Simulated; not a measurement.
# B3C2Y2, a composed functional: a self-consistent calculation at fixed positions

Program: an electronic-structure code (development build), plane waves with its own PAW datasets. The cell is strained, with displaced atoms. It was generated, and needn't be a real material.

## Input

Lengths are in Å, energies in eV and positions fractional. Keys for the starting density, mixing and convergence are left out.

```yaml
crystal:
  lattice:
    - [3.351033, -0.004866, -0.004923]
    - [1.685352, -6.726632, -0.00154]
    - [0.005249, 0.000486, -3.570783]
  atoms:
    - { symbol: B, position: [0.010884, 0.996183, 0.007074] }
    - { symbol: C, position: [0.100417, 0.79309, 0.998326] }
    - { symbol: C, position: [0.898812, 0.212104, 0.995177] }
    - { symbol: B, position: [0.216104, 0.561867, 0.011684] }
    - { symbol: B, position: [0.782799, 0.434462, 0.006817] }
    - { symbol: "Y", position: [0.366011, 0.265297, 0.516458] }
    - { symbol: "Y", position: [0.63064, 0.730678, 0.498183] }
kpoints:
  mp_grid: { grid: [6, 3, 5], shift: [0.0, 0.0, 0.5] }
magnetization:
  spin_polarized: false
scf:
  occupations: { method: fermi_dirac, width: 0.0266 }
  lower_state_search: "off"
hamiltonian:
  pseudopotentials: { kind: paw }
  xc: { exchange: r2scan, correlation: pbesol }
basis:
  ecutwfc: 500
```

## Result

- Free energy: -8714.3683 eV per cell, -1244.9098 eV per atom (its zero depends on the PAW datasets)
- Energy extrapolated to zero smearing: -8714.3653 eV per cell
- Valence electrons: 39
- k-points at the start of the run: 46
- Spin: not polarised

Electrons near each atom are the smooth valence density's integral over a sphere (radii in Å: B 1.15, C 1.06, Y 1.40). The spheres may overlap, only waves up to 11 Å⁻¹ are summed, and the values aren't ionic charges.

| Atom | Electrons |
|---|---|
| B 1 | 3.87 |
| C 2 | 4.45 |
| C 3 | 4.41 |
| B 4 | 3.35 |
| B 5 | 3.46 |
| Y 6 | 9.11 |
| Y 7 | 9.10 |

Long-wave Fourier components of the smooth valence density, as its integral over the cell times exp(-iG·r), in electrons:

| h k l | d, Å | Re | Im |
|---|---|---|---|
| 0 1 0 | 6.724 | -2.46 | -0.05 |
| 0 0 1 | 3.571 | -1.58 | 0.42 |
| 0 2 0 | 3.362 | -12.5 | 0.00 |
| 1 1 0 | 3.254 | -1.29 | -0.28 |
| 1 0 0 | 3.249 | -1.20 | -0.19 |
| 0 1 -1 | 3.154 | 0.63 | -0.11 |
| 0 1 1 | 3.153 | 2.06 | 0.04 |
| 1 2 0 | 2.688 | 5.65 | 0.28 |
| 1 -1 0 | 2.680 | 5.70 | -0.15 |
| 0 2 -1 | 2.448 | 6.94 | 0.99 |
| 0 2 1 | 2.447 | 6.74 | -0.14 |
| 1 1 1 | 2.408 | 9.02 | -0.19 |
| 1 0 1 | 2.407 | 9.82 | -0.22 |
| 1 1 -1 | 2.402 | 9.53 | 0.29 |

This state isn't known to be the ground state.
